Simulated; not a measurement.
# Cu2W2O8, PBE +U: a self-consistent calculation at fixed positions

Program: an electronic-structure code (development build), plane waves with its own PAW datasets. The cell matches entry 1008036 of the Crystallography Open Database, at 1.034 times its volume per atom.

## Input

Lengths are in Å, energies in eV and positions fractional. Keys for the starting density, mixing and convergence are left out.

```yaml
crystal:
  lattice:
    - [4.74829305, 0.0, 0.0]
    - [0.73962318, 5.84650516, 0.0]
    - [-0.20977256, -0.11474401, 4.9216476]
  atoms:
    - { symbol: Cu, position: [0.4962, 0.6621, 0.2362], spin: 1.0 }
    - { symbol: Cu, position: [0.5038, 0.3379, 0.7638], spin: -1.0 }
    - { symbol: W, position: [0.0166, 0.1745, 0.267], spin: 1.0 }
    - { symbol: W, position: [0.9834, 0.8255, 0.733], spin: -1.0 }
    - { symbol: O, position: [0.2481, 0.3556, 0.4171], spin: 0.0 }
    - { symbol: O, position: [0.7519, 0.6444, 0.5829], spin: 0.0 }
    - { symbol: O, position: [0.2243, 0.8769, 0.4324], spin: 0.0 }
    - { symbol: O, position: [0.7757, 0.1231, 0.5676], spin: 0.0 }
    - { symbol: O, position: [0.7293, 0.3859, 0.0956], spin: 0.0 }
    - { symbol: O, position: [0.2707, 0.6141, 0.9044], spin: 0.0 }
    - { symbol: O, position: [0.7845, 0.9036, 0.0512], spin: 0.0 }
    - { symbol: O, position: [0.2155, 0.0964, 0.9488], spin: 0.0 }
kpoints:
  mp_grid: { grid: [4, 3, 4], shift: [0.0, 0.0, 0.0] }
magnetization:
  spin_polarized: true
scf:
  occupations: { method: fermi_dirac }
hamiltonian:
  pseudopotentials: { kind: paw }
  xc: pbe
  hubbard:
    projectors: all-electron-ortho-atomic
    sites:
      - { species: Cu, l: d, u_eff: 6.72 }
      - { species: W, l: d, u_eff: 3.15 }
basis:
  ecutwfc: 420
```

## Result

- Free energy: -38548.9469 eV per cell, -3212.4122 eV per atom (its zero depends on the PAW datasets)
- Energy extrapolated to zero smearing: -38548.9467 eV per cell
- Valence electrons: 114
- k-points at the start of the run: 26
- Spin: collinear
- Total spin moment of the cell: about 0.0 μB

Electrons near each atom are the smooth valence density's integral over a sphere (radii in Å: Cu 1.40, W 1.40, O 0.95). The spheres may overlap, only waves up to 11 Å⁻¹ are summed, and the values aren't ionic charges. The spin moments are the program's own, from other spheres that don't overlap.

| Atom | Electrons | Spin moment, μB |
|---|---|---|
| Cu 1 | 18.75 | 0.72 |
| Cu 2 | 18.75 | -0.72 |
| W 3 | 13.37 | -0.01 |
| W 4 | 13.37 | 0.01 |
| O 5 | 5.79 | -0.03 |
| O 6 | 5.79 | 0.03 |
| O 7 | 5.79 | 0.03 |
| O 8 | 5.79 | -0.03 |
| O 9 | 5.75 | -0.01 |
| O 10 | 5.75 | 0.01 |
| O 11 | 5.72 | 0.00 |
| O 12 | 5.72 | 0.00 |

Long-wave Fourier components of the smooth valence density, as its integral over the cell times exp(-iG·r), in electrons:

| h k l | d, Å | Re | Im |
|---|---|---|---|
| 0 1 0 | 5.845 | -6.03 | 0.00 |
| 0 0 1 | 4.922 | 0.78 | 0.00 |
| 1 0 0 | 4.707 | -10.4 | 0.00 |
| 1 1 0 | 3.912 | 27.5 | 0.00 |
| 0 1 -1 | 3.809 | -10.0 | 0.00 |
| 0 1 1 | 3.722 | 6.37 | 0.00 |
| 1 0 -1 | 3.471 | -2.16 | 0.00 |
| 1 -1 0 | 3.462 | 27.9 | 0.00 |
| 1 0 1 | 3.337 | -7.52 | 0.00 |
| 1 1 -1 | 3.137 | 41.1 | 0.00 |
| 1 1 1 | 2.993 | -34.6 | 0.00 |
| 0 2 0 | 2.922 | -18.5 | 0.00 |
| 1 -1 -1 | 2.852 | -31.6 | 0.00 |
| 1 -1 1 | 2.812 | 33.8 | 0.00 |

This state isn't known to be the ground state.
